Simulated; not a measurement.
# U2S2O2, a composed functional: a self-consistent calculation at fixed positions

Program: an electronic-structure code (development build), plane waves with its own PAW datasets. The cell matches entry 1563682 of the Crystallography Open Database, at 1.040 times its volume per atom.

## Input

Lengths are in Å, energies in eV and positions fractional. Keys for the starting density, mixing and convergence are left out.

```yaml
crystal:
  lattice:
    - [3.886038, 0.0, 0.0]
    - [0.0, 3.886038, 0.0]
    - [0.0, 0.0, 6.785574]
  atoms:
    - { symbol: U, position: [0.25, 0.25, 0.2013] }
    - { symbol: U, position: [0.75, 0.75, 0.7987] }
    - { symbol: S, position: [0.25, 0.25, 0.6355] }
    - { symbol: S, position: [0.75, 0.75, 0.3645] }
    - { symbol: O, position: [0.75, 0.25, 0.0] }
    - { symbol: O, position: [0.25, 0.75, 0.0] }
kpoints:
  mp_grid: { grid: [5, 5, 3], shift: [0.5, 0.5, 0.5] }
magnetization:
  spin_polarized: false
scf:
  occupations: { method: methfessel_paxton, width: 0.0212 }
  lower_state_search: "off"
hamiltonian:
  pseudopotentials: { kind: paw }
  xc: { exchange: rpbe, correlation: lda }
basis:
  ecutwfc: 420
```

## Result

- Free energy: -31443.3511 eV per cell, -5240.5585 eV per atom (its zero depends on the PAW datasets)
- Energy extrapolated to zero smearing: -31443.3510 eV per cell
- Valence electrons: 52
- k-points at the start of the run: 12
- Spin: not polarised

Electrons near each atom are the smooth valence density's integral over a sphere (radii in Å: U 1.40, S 1.32, O 0.95). The spheres may overlap, only waves up to 11 Å⁻¹ are summed, and the values aren't ionic charges.

| Atom | Electrons |
|---|---|
| U 1 | 10.83 |
| U 2 | 10.83 |
| S 3 | 5.45 |
| S 4 | 5.45 |
| O 5 | 5.76 |
| O 6 | 5.76 |

Long-wave Fourier components of the smooth valence density, as the integral over the cell of the density times exp(-iG·r), in electrons:

| h k l | d, Å | Re | Im |
|---|---|---|---|
| 0 0 1 | 6.786 | 11.4 | 0.00 |
| 0 0 2 | 3.393 | -2.06 | 0.00 |
| 0 1 1 | 3.372 | -7.55 | 0.00 |
| 0 1 -1 | 3.372 | 7.55 | 0.00 |
| 1 0 1 | 3.372 | -7.55 | 0.00 |
| 1 0 -1 | 3.372 | 7.55 | 0.00 |
| 1 1 0 | 2.748 | -5.42 | 0.00 |
| 1 -1 0 | 2.748 | 5.42 | 0.00 |
| 0 1 2 | 2.556 | -8.60 | 0.00 |
| 0 1 -2 | 2.556 | 8.60 | 0.00 |
| 1 0 2 | 2.556 | -8.60 | 0.00 |
| 1 0 -2 | 2.556 | 8.60 | 0.00 |
| 1 1 1 | 2.547 | 8.17 | 0.00 |
| 1 1 -1 | 2.547 | 8.17 | 0.00 |

This state isn't known to be the ground state.
